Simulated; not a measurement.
# Ba3Sb2F8, r2SCAN: a self-consistent calculation at fixed positions

Program: an electronic-structure code (development build), plane waves with its own PAW datasets. The cell is a known structure type with other elements put in, at an estimated volume. It was generated, and needn't be a real material.

## Input

Lengths are in Å, energies in eV and positions fractional. Keys for the starting density, mixing and convergence are left out.

```yaml
crystal:
  lattice:
    - [3.064063, 5.307112, 0.0]
    - [-3.064063, 5.307112, 0.0]
    - [0.0, -3.538071, 7.495809]
  atoms:
    - { symbol: Ba, position: [0.0, 0.0, 0.0] }
    - { symbol: Ba, position: [0.20584, 0.20584, 0.61752] }
    - { symbol: Ba, position: [0.79416, 0.79416, 0.38248] }
    - { symbol: Sb, position: [0.4069, 0.40691, 0.22071] }
    - { symbol: Sb, position: [0.5931, 0.59309, 0.77929] }
    - { symbol: F, position: [0.2747, 0.7536, 0.303] }
    - { symbol: F, position: [0.2747, 0.2747, 0.303] }
    - { symbol: F, position: [0.7536, 0.2747, 0.303] }
    - { symbol: F, position: [0.7253, 0.2464, 0.697] }
    - { symbol: F, position: [0.2464, 0.7253, 0.697] }
    - { symbol: F, position: [0.7253, 0.7253, 0.697] }
    - { symbol: F, position: [0.32693, 0.32694, 0.9808] }
    - { symbol: F, position: [0.67307, 0.67306, 0.0192] }
kpoints:
  mp_grid: { grid: [4, 4, 3], shift: [0.0, 0.0, 0.0] }
magnetization:
  spin_polarized: false
scf:
  occupations: { method: fermi_dirac, width: 0.0235 }
  lower_state_search: "off"
hamiltonian:
  pseudopotentials: { kind: paw }
  xc: r2scan
basis:
  ecutwfc: 500
```

## Result

- Free energy: -37365.8449 eV per cell, -2874.2958 eV per atom (its zero depends on the PAW datasets)
- Energy extrapolated to zero smearing: -37365.8386 eV per cell
- Valence electrons: 116
- k-points at the start of the run: 17
- Spin: not polarised

Electrons near each atom are the smooth valence density's integral over a sphere (radii in Å: Ba 1.40, Sb 1.40, F 0.96). The spheres may overlap, only waves up to 11 Å⁻¹ are summed, and the values aren't ionic charges.

| Atom | Electrons |
|---|---|
| Ba 1 | 7.37 |
| Ba 2 | 7.41 |
| Ba 3 | 7.41 |
| Sb 4 | 14.84 |
| Sb 5 | 14.84 |
| F 6 | 6.86 |
| F 7 | 6.86 |
| F 8 | 6.86 |
| F 9 | 6.86 |
| F 10 | 6.86 |
| F 11 | 6.86 |
| F 12 | 6.85 |
| F 13 | 6.85 |

Long-wave Fourier components of the smooth valence density, as its integral over the cell times exp(-iG·r), in electrons:

| h k l | d, Å | Re | Im |
|---|---|---|---|
| 0 0 1 | 7.496 | 1.27 | 0.00 |
| 0 1 0 | 5.165 | -19.7 | 0.00 |
| 1 0 0 | 5.165 | -19.7 | 0.00 |
| 1 1 -1 | 5.165 | -19.7 | 0.00 |
| 0 1 -1 | 4.799 | 10.4 | 0.00 |
| 1 0 -1 | 4.799 | 10.4 | 0.00 |
| 1 1 0 | 4.799 | 10.4 | 0.00 |
| 0 1 1 | 3.859 | -19.4 | 0.00 |
| 1 0 1 | 3.859 | -19.4 | 0.00 |
| 1 1 -2 | 3.859 | -19.4 | 0.00 |
| 0 0 2 | 3.748 | -29.9 | 0.00 |
| 0 1 -2 | 3.431 | 19.4 | 0.00 |
| 1 0 -2 | 3.431 | 19.4 | 0.00 |
| 1 1 1 | 3.431 | 19.4 | 0.00 |

This state isn't known to be the ground state.
